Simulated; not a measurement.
# O2Cl2Ti2Lu3SiGa2Mn3, PBEsol: a self-consistent calculation at fixed positions

Program: an electronic-structure code (development build), plane waves with its own PAW datasets. The cell is a stack of two films. It was generated, and needn't be a real material.

## Input

Lengths are in Å, energies in eV and positions fractional. Keys for the starting density, mixing and convergence are left out.

```yaml
crystal:
  lattice:
    - [7.272334, -0.007494, 0.064184]
    - [-0.004008, 3.887763, 0.002243]
    - [0.084096, 0.005494, 9.436059]
  atoms:
    - { symbol: O, position: [0.62915, 0.305219, 0.264626], spin: 0.0 }
    - { symbol: O, position: [0.762196, 0.768827, 0.088445], spin: 0.0 }
    - { symbol: Cl, position: [0.374465, 0.81012, 0.092295], spin: 0.0 }
    - { symbol: Cl, position: [0.050274, 0.309408, 0.263761], spin: 0.0 }
    - { symbol: Ti, position: [0.592469, 0.807063, 0.270468], spin: 1.0 }
    - { symbol: Ti, position: [0.826205, 0.306707, 0.081858], spin: 1.0 }
    - { symbol: Lu, position: [0.233451, 0.852272, 0.65495], spin: 0.0 }
    - { symbol: Lu, position: [0.745012, 0.892809, 0.546278], spin: 0.0 }
    - { symbol: Lu, position: [0.572017, 0.834258, 0.876872], spin: 0.0 }
    - { symbol: Si, position: [0.031371, 0.814959, 0.897147], spin: 0.0 }
    - { symbol: Ga, position: [0.018538, 0.326402, 0.506509], spin: 0.0 }
    - { symbol: Ga, position: [0.51072, 0.351461, 0.706974], spin: 0.0 }
    - { symbol: Mn, position: [0.369623, 0.334119, 0.460193], spin: 4.5 }
    - { symbol: Mn, position: [0.876984, 0.287819, 0.734462], spin: 4.5 }
    - { symbol: Mn, position: [0.257278, 0.30578, 0.889242], spin: 4.5 }
kpoints:
  mp_grid: { grid: [3, 5, 2], shift: [0.0, 0.0, 0.5] }
magnetization:
  spin_polarized: true
scf:
  occupations: { method: fermi_dirac, width: 0.0333 }
hamiltonian:
  pseudopotentials: { kind: paw }
  xc: pbesol
basis:
  ecutwfc: 420
```

## Result

- Free energy: -71743.6263 eV per cell, -4782.9084 eV per atom (its zero depends on the PAW datasets)
- Energy extrapolated to zero smearing: -71743.6026 eV per cell
- Valence electrons: 200
- k-points at the start of the run: 15
- Spin: collinear
- Total spin moment of the cell: about 6.8 μB

Electrons near each atom are the smooth valence density's integral over a sphere (radii in Å: O 0.95, Cl 1.28, Ti 1.40, Lu 1.40, Si 1.40, Ga 1.40, Mn 1.40). The spheres may overlap, only waves up to 11 Å⁻¹ are summed, and the values aren't ionic charges. The spin moments are the program's own, from other spheres that don't overlap.

| Atom | Electrons | Spin moment, μB |
|---|---|---|
| O 1 | 5.66 | 0.04 |
| O 2 | 5.72 | 0.00 |
| Cl 3 | 6.32 | 0.01 |
| Cl 4 | 6.25 | 0.00 |
| Ti 5 | 11.35 | -0.62 |
| Ti 6 | 11.20 | -0.37 |
| Lu 7 | 23.10 | -0.10 |
| Lu 8 | 23.09 | -0.13 |
| Lu 9 | 23.16 | -0.06 |
| Si 10 | 3.27 | -0.07 |
| Ga 11 | 12.41 | -0.05 |
| Ga 12 | 12.59 | -0.06 |
| Mn 13 | 14.15 | 3.41 |
| Mn 14 | 14.45 | 2.58 |
| Mn 15 | 14.32 | 3.10 |

Long-wave Fourier components of the smooth valence density, as its integral over the cell times exp(-iG·r), in electrons:

| h k l | d, Å | Re | Im |
|---|---|---|---|
| 0 0 1 | 9.435 | -18.8 | 42.3 |
| 1 0 0 | 7.271 | -22.1 | 13.5 |
| 1 0 1 | 5.809 | 2.89 | 1.97 |
| 1 0 -1 | 5.711 | -25.9 | 8.68 |
| 0 0 2 | 4.718 | 2.91 | -11.7 |
| 1 0 2 | 3.990 | 18.0 | -19.5 |
| 1 0 -2 | 3.926 | 0.74 | 23.7 |
| 0 1 0 | 3.888 | 12.9 | -3.46 |
| 2 0 0 | 3.636 | -19.5 | -3.60 |
| 0 1 1 | 3.596 | -9.34 | 18.5 |
| 0 1 -1 | 3.593 | -0.61 | -4.73 |
| 1 -1 0 | 3.431 | 2.59 | 37.3 |
| 1 1 0 | 3.425 | -19.8 | -14.6 |
| 2 0 1 | 3.413 | 6.12 | -14.7 |

This state isn't known to be the ground state.
